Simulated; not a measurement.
# Sc3OsC4, PBE: a self-consistent calculation at fixed positions

Program: an electronic-structure code (development build), plane waves with its own PAW datasets. The cell is strained, with displaced atoms. It was generated, and needn't be a real material.

## Input

Lengths are in Å, energies in eV and positions fractional. Keys for the starting density, mixing and convergence are left out.

```yaml
crystal:
  lattice:
    - [-0.015504, 4.586093, 0.020529]
    - [3.393862, -0.011516, 0.00712]
    - [1.675957, 2.258973, -6.365863]
  atoms:
    - { symbol: Sc, position: [0.495333, 0.999179, 0.989153] }
    - { symbol: Sc, position: [0.181161, 0.20949, 0.62567] }
    - { symbol: Sc, position: [0.806469, 0.799498, 0.383496] }
    - { symbol: Os, position: [0.001637, 0.504883, 0.0003] }
    - { symbol: C, position: [0.523285, 0.366719, 0.259848] }
    - { symbol: C, position: [0.211852, 0.374972, 0.252671] }
    - { symbol: C, position: [0.483233, 0.633003, 0.748572] }
    - { symbol: C, position: [0.788038, 0.636803, 0.740092] }
kpoints:
  mp_grid: { grid: [4, 6, 3], shift: [0.0, 0.5, 0.5] }
magnetization:
  spin_polarized: false
scf:
  occupations: { method: fermi_dirac }
  lower_state_search: "off"
hamiltonian:
  pseudopotentials: { kind: paw }
  xc: pbe
basis:
  ecutwfc: 420
```

## Result

- Free energy: -18798.8752 eV per cell, -2349.8594 eV per atom (its zero depends on the PAW datasets)
- Energy extrapolated to zero smearing: -18798.8280 eV per cell
- Valence electrons: 65
- k-points at the start of the run: 36
- Spin: not polarised

Electrons near each atom are the smooth valence density's integral over a sphere (radii in Å: Sc 1.40, Os 1.40, C 1.06). The spheres may overlap, only waves up to 11 Å⁻¹ are summed, and the values aren't ionic charges.

| Atom | Electrons |
|---|---|
| Sc 1 | 9.89 |
| Sc 2 | 9.71 |
| Sc 3 | 9.71 |
| Os 4 | 14.92 |
| C 5 | 4.01 |
| C 6 | 4.05 |
| C 7 | 4.18 |
| C 8 | 4.19 |

Long-wave Fourier components of the smooth valence density, as its integral over the cell times exp(-iG·r), in electrons:

| h k l | d, Å | Re | Im |
|---|---|---|---|
| 0 0 1 | 6.380 | 9.20 | 1.02 |
| 1 0 0 | 4.328 | 5.52 | 0.00 |
| 1 0 1 | 4.303 | 4.76 | -1.07 |
| 0 1 0 | 3.283 | -6.16 | 0.38 |
| 0 1 1 | 3.276 | -4.05 | 0.60 |
| 0 0 2 | 3.190 | 7.02 | 0.90 |
| 1 0 -1 | 3.132 | -4.84 | -0.75 |
| 1 0 2 | 3.105 | -4.86 | -1.40 |
| 1 -1 0 | 2.737 | 2.39 | 0.52 |
| 1 1 1 | 2.719 | 2.58 | -0.61 |
| 0 1 -1 | 2.658 | -5.64 | -0.21 |
| 0 1 2 | 2.647 | -6.80 | 1.85 |
| 1 -1 -1 | 2.517 | -19.8 | -0.64 |
| 1 -1 1 | 2.514 | -21.4 | -0.57 |

This state isn't known to be the ground state.
